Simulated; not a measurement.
# Si8Cd2ErIn, BLYP: a self-consistent calculation at fixed positions

Program: an electronic-structure code (development build), plane waves with its own PAW datasets. The cell is a stack of two films. It was generated, and needn't be a real material.

## Input

Lengths are in Å, energies in eV and positions fractional. Keys for the starting density, mixing and convergence are left out.

```yaml
crystal:
  lattice:
    - [5.251049, 0.050685, 0.04681]
    - [-2.112985, 4.70725, -0.103823]
    - [0.084338, -0.168017, 9.37493]
  atoms:
    - { symbol: Si, position: [0.996588, 0.510527, 0.173212] }
    - { symbol: Si, position: [0.231623, 0.278846, 0.21618] }
    - { symbol: Si, position: [0.162743, 0.915699, 0.063248] }
    - { symbol: Si, position: [0.654752, 0.443906, 0.339791] }
    - { symbol: Si, position: [0.28344, 0.800824, 0.50205] }
    - { symbol: Si, position: [0.05033, 0.060157, 0.466376] }
    - { symbol: Si, position: [0.576468, 0.903079, 0.055745] }
    - { symbol: Si, position: [0.635072, 0.875844, 0.346989] }
    - { symbol: Cd, position: [0.595761, 0.997397, 0.809396] }
    - { symbol: Cd, position: [0.260574, 0.336373, 0.626998] }
    - { symbol: Er, position: [0.922069, 0.675356, 0.724455] }
    - { symbol: In, position: [0.243975, 0.319445, 0.895564] }
kpoints:
  mp_grid: { grid: [4, 4, 2], shift: [0.0, 0.5, 0.5] }
magnetization:
  spin_polarized: false
scf:
  occupations: { method: methfessel_paxton, width: 0.0515 }
  lower_state_search: "off"
hamiltonian:
  pseudopotentials: { kind: paw }
  xc: blyp
basis:
  ecutwfc: 420
```

## Result

- Free energy: -39368.4590 eV per cell, -3280.7049 eV per atom (its zero depends on the PAW datasets)
- Energy extrapolated to zero smearing: -39368.4580 eV per cell
- Valence electrons: 107
- k-points at the start of the run: 16
- Spin: not polarised

Electrons near each atom are the smooth valence density's integral over a sphere (radii in Å: Si 1.40, Cd 1.40, Er 1.40, In 1.40). The spheres may overlap, only waves up to 11 Å⁻¹ are summed, and the values aren't ionic charges.

| Atom | Electrons |
|---|---|
| Si 1 | 3.77 |
| Si 2 | 3.81 |
| Si 3 | 3.90 |
| Si 4 | 3.55 |
| Si 5 | 3.62 |
| Si 6 | 4.22 |
| Si 7 | 3.38 |
| Si 8 | 3.64 |
| Cd 9 | 18.94 |
| Cd 10 | 19.31 |
| Er 11 | 20.10 |
| In 12 | 11.65 |

Long-wave Fourier components of the smooth valence density, as its integral over the cell times exp(-iG·r), in electrons:

| h k l | d, Å | Re | Im |
|---|---|---|---|
| 0 0 1 | 9.369 | -2.01 | 43.6 |
| 1 0 0 | 4.811 | 2.15 | -11.6 |
| 0 1 0 | 4.725 | -0.59 | -4.45 |
| 0 0 2 | 4.685 | -24.5 | -2.21 |
| 1 -1 0 | 4.354 | 9.87 | 3.93 |
| 1 0 1 | 4.283 | -4.95 | 7.39 |
| 0 1 -1 | 4.282 | 10.7 | 0.47 |
| 1 0 -1 | 4.277 | -7.27 | 3.22 |
| 0 1 1 | 4.159 | 8.45 | 0.23 |
| 1 -1 1 | 4.002 | -8.91 | 6.88 |
| 1 -1 -1 | 3.897 | -10.1 | 1.51 |
| 0 1 -2 | 3.388 | 0.91 | -27.8 |
| 1 0 2 | 3.359 | -16.7 | -29.8 |
| 1 0 -2 | 3.353 | 8.79 | -3.16 |

This state isn't known to be the ground state.
